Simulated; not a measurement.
# Ir3TeB2, a composed functional: a self-consistent calculation at fixed positions

Program: an electronic-structure code (development build), plane waves with its own PAW datasets. The cell is a known structure type with other elements put in, then strained and with its atoms displaced. It was generated, and needn't be a real material.

## Input

Lengths are in Å, energies in eV and positions fractional. Keys for the starting density, mixing and convergence are left out.

```yaml
crystal:
  lattice:
    - [2.653749, 4.549447, -0.162122]
    - [-2.67766, 4.563252, -0.015192]
    - [-0.08274, -0.057648, 3.071787]
  atoms:
    - { symbol: Ir, position: [0.509559, 0.476397, 0.513645] }
    - { symbol: Ir, position: [0.499107, 0.942573, 0.51955] }
    - { symbol: Ir, position: [0.037222, 0.491896, 0.532507] }
    - { symbol: Te, position: [0.995689, 0.000746, 0.935048] }
    - { symbol: B, position: [0.30684, 0.326281, 0.087917] }
    - { symbol: B, position: [0.680758, 0.666777, 0.014369] }
kpoints:
  mp_grid: { grid: [2, 2, 4], shift: [0, 0, 0] }
magnetization:
  spin_polarized: false
scf:
  occupations: { method: fermi_dirac }
hamiltonian:
  pseudopotentials: { kind: paw }
  xc: { exchange: pbesol, correlation: pbesol, exx: { coeff: 0.125 } }
basis:
  ecutwfc: 420
```

## Result

The hybrid ran on the mesh above. Its free energy and density were then corrected to a 4×4×6 mesh, by adding the change that a PBEsol run showed between the two meshes.

- Free energy: -42670.5255 eV per cell, -7111.7542 eV per atom (its zero depends on the PAW datasets)
- Valence electrons: 73
- k-points at the start of the run: 12
- Spin: not polarised

Electrons near each atom are the smooth valence density's integral over a sphere (radii in Å: Ir 1.40, Te 1.40, B 1.15). The spheres may overlap, only waves up to 11 Å⁻¹ are summed, and the values aren't ionic charges.

| Atom | Electrons |
|---|---|
| Ir 1 | 16.60 |
| Ir 2 | 16.71 |
| Ir 3 | 16.80 |
| Te 4 | 14.02 |
| B 5 | 3.63 |
| B 6 | 3.49 |

Long-wave Fourier components of the smooth valence density, as its integral over the cell times exp(-iG·r), in electrons:

| h k l | d, Å | Re | Im |
|---|---|---|---|
| 0 1 0 | 4.611 | -3.82 | 1.99 |
| 1 0 0 | 4.584 | -3.05 | -2.12 |
| 1 1 0 | 4.554 | -2.60 | -1.04 |
| 0 0 1 | 3.067 | -18.9 | 7.01 |
| 1 -1 0 | 2.663 | 2.34 | 4.20 |
| 1 2 0 | 2.645 | 4.06 | -8.72 |
| 1 0 -1 | 2.631 | 15.8 | -1.59 |
| 2 1 0 | 2.630 | 1.71 | 7.03 |
| 1 1 -1 | 2.590 | 13.5 | -0.99 |
| 0 1 1 | 2.587 | 14.6 | 0.85 |
| 0 1 -1 | 2.521 | 15.3 | -3.21 |
| 1 1 1 | 2.499 | 13.5 | 2.35 |
| 1 0 1 | 2.474 | 14.5 | 4.88 |
| 0 2 0 | 2.305 | 25.7 | 7.67 |

This state isn't known to be the ground state.
